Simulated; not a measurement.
# Si4Er4, r2SCAN +U: a self-consistent calculation at fixed positions

Program: an electronic-structure code (development build), plane waves with its own PAW datasets. The cell matches entry 1528129 of the Crystallography Open Database, at 1.001 times its volume per atom.

## Input

Lengths are in Å, energies in eV and positions fractional. Keys for the starting density, mixing and convergence are left out.

```yaml
crystal:
  lattice:
    - [4.19626151, 0.0, 0.0]
    - [2.09813075, -5.17805666, -3.78013641]
    - [2.09813075, 5.17805666, -3.78013641]
  atoms:
    - { symbol: Si, position: [0.125, 0.462, 0.288] }
    - { symbol: Si, position: [0.625, 0.962, 0.788] }
    - { symbol: Si, position: [0.375, 0.038, 0.212] }
    - { symbol: Si, position: [0.875, 0.538, 0.712] }
    - { symbol: Er, position: [0.125, 0.733, 0.017], spin: 3.0 }
    - { symbol: Er, position: [0.625, 0.233, 0.517], spin: -3.0 }
    - { symbol: Er, position: [0.375, 0.767, 0.483], spin: 3.0 }
    - { symbol: Er, position: [0.875, 0.267, 0.983], spin: -3.0 }
kpoints:
  mp_grid: { grid: [5, 3, 3], shift: [0.0, 0.0, 0.0] }
magnetization:
  spin_polarized: true
scf:
  occupations: { method: gaussian, width: 0.0298 }
hamiltonian:
  pseudopotentials: { kind: paw }
  xc: r2scan
  hubbard:
    projectors: all-electron-ortho-atomic
    sites: [{ species: Er, l: f, u_eff: 4.85 }]
basis:
  ecutwfc: 500
```

## Result

- Free energy: -50960.8997 eV per cell, -6370.1125 eV per atom (its zero depends on the PAW datasets)
- Energy extrapolated to zero smearing: -50960.8988 eV per cell
- Valence electrons: 104
- k-points at the start of the run: 23
- Spin: collinear
- Total spin moment of the cell: about 0.0 μB

Electrons near each atom are the smooth valence density's integral over a sphere (radii in Å: Si 1.40, Er 1.40). The spheres may overlap, only waves up to 11 Å⁻¹ are summed, and the values aren't ionic charges. The spin moments are the program's own, from other spheres that don't overlap.

| Atom | Electrons | Spin moment, μB |
|---|---|---|
| Si 1 | 3.46 | 0.00 |
| Si 2 | 3.46 | 0.00 |
| Si 3 | 3.46 | 0.00 |
| Si 4 | 3.46 | 0.00 |
| Er 5 | 19.91 | 3.06 |
| Er 6 | 19.91 | -3.06 |
| Er 7 | 19.91 | 3.06 |
| Er 8 | 19.91 | -3.06 |

Long-wave Fourier components of the smooth valence density, as its integral over the cell times exp(-iG·r), in electrons:

| h k l | d, Å | Re | Im |
|---|---|---|---|
| 0 1 -1 | 5.178 | -11.0 | 0.00 |
| 1 0 1 | 3.889 | 35.2 | 0.00 |
| 1 1 0 | 3.889 | 35.2 | 0.00 |
| 0 0 2 | 3.053 | 52.5 | 0.00 |
| 0 2 0 | 3.053 | -52.5 | 0.00 |
| 1 0 -1 | 2.711 | 43.1 | 0.00 |
| 1 1 2 | 2.711 | 43.1 | 0.00 |
| 1 2 1 | 2.711 | -43.1 | 0.00 |
| 1 -1 0 | 2.711 | -43.1 | 0.00 |
| 1 2 -1 | 2.666 | -46.7 | 0.00 |
| 1 -1 2 | 2.666 | -46.7 | 0.00 |
| 0 2 -2 | 2.589 | -48.6 | 0.00 |
| 1 0 3 | 2.179 | 20.4 | 0.00 |
| 1 1 -2 | 2.179 | 20.4 | 0.00 |

This state isn't known to be the ground state. An open f shell has many self-consistent states, and a run often ends in a higher one.
